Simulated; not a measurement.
# La2NiO4, r2SCAN: a self-consistent calculation at fixed positions

Program: an electronic-structure code (development build), plane waves with its own PAW datasets. The cell matches entry 2002192 of the Crystallography Open Database, at 0.975 times its volume per atom.

## Input

Lengths are in Å, energies in eV and positions fractional. Keys for the starting density, mixing and convergence are left out.

```yaml
crystal:
  lattice:
    - [-1.9181111, 1.9181111, 6.26943214]
    - [1.9181111, -1.9181111, 6.26943214]
    - [1.9181111, 1.9181111, -6.26943214]
  atoms:
    - { symbol: La, position: [0.3614, 0.3614, 0.0] }
    - { symbol: La, position: [0.6386, 0.6386, 0.0] }
    - { symbol: Ni, position: [0.0, 0.0, 0.0] }
    - { symbol: O, position: [0.5, 0.0, 0.5] }
    - { symbol: O, position: [0.0, 0.5, 0.5] }
    - { symbol: O, position: [0.177, 0.177, 0.0] }
    - { symbol: O, position: [0.823, 0.823, 0.0] }
kpoints:
  mp_grid: { grid: [5, 5, 7], shift: [0.0, 0.0, 0.5] }
magnetization:
  spin_polarized: true
scf:
  occupations: { method: fermi_dirac }
hamiltonian:
  pseudopotentials: { kind: paw }
  xc: r2scan
basis:
  ecutwfc: 500
```

## Result

- Free energy: -20659.0897 eV per cell, -2951.2985 eV per atom (its zero depends on the PAW datasets)
- Energy extrapolated to zero smearing: -20659.0820 eV per cell
- Valence electrons: 64
- k-points at the start of the run: 54
- Spin: collinear
- Total spin moment of the cell: about 1.9 μB

Electrons near each atom are the smooth valence density's integral over a sphere (radii in Å: La 1.40, Ni 1.38, O 0.95). The spheres may overlap, only waves up to 11 Å⁻¹ are summed, and the values aren't ionic charges. The spin moments are the program's own, from other spheres that don't overlap.

| Atom | Electrons | Spin moment, μB |
|---|---|---|
| La 1 | 8.23 | 0.00 |
| La 2 | 8.23 | 0.00 |
| Ni 3 | 18.31 | 1.57 |
| O 4 | 5.80 | 0.09 |
| O 5 | 5.80 | 0.09 |
| O 6 | 5.68 | 0.07 |
| O 7 | 5.68 | 0.07 |

Long-wave Fourier components of the smooth valence density, as its integral over the cell times exp(-iG·r), in electrons:

| h k l | d, Å | Re | Im |
|---|---|---|---|
| 1 1 -1 | 6.269 | 18.3 | 0.00 |
| 0 1 0 | 3.668 | 12.2 | 0.00 |
| 0 1 -1 | 3.668 | 12.2 | 0.00 |
| 1 0 0 | 3.668 | 12.2 | 0.00 |
| 1 0 -1 | 3.668 | 12.2 | 0.00 |
| 2 2 -2 | 3.135 | 12.6 | 0.00 |
| 1 2 -2 | 2.826 | 10.7 | 0.00 |
| 1 2 -1 | 2.826 | 10.7 | 0.00 |
| 2 1 -2 | 2.826 | 10.7 | 0.00 |
| 2 1 -1 | 2.826 | 10.7 | 0.00 |
| 0 0 1 | 2.713 | 19.6 | 0.00 |
| 1 -1 0 | 2.713 | 19.6 | 0.00 |
| 0 2 -1 | 2.490 | -1.49 | 0.00 |
| 1 1 0 | 2.490 | -1.49 | 0.00 |

This state isn't known to be the ground state.
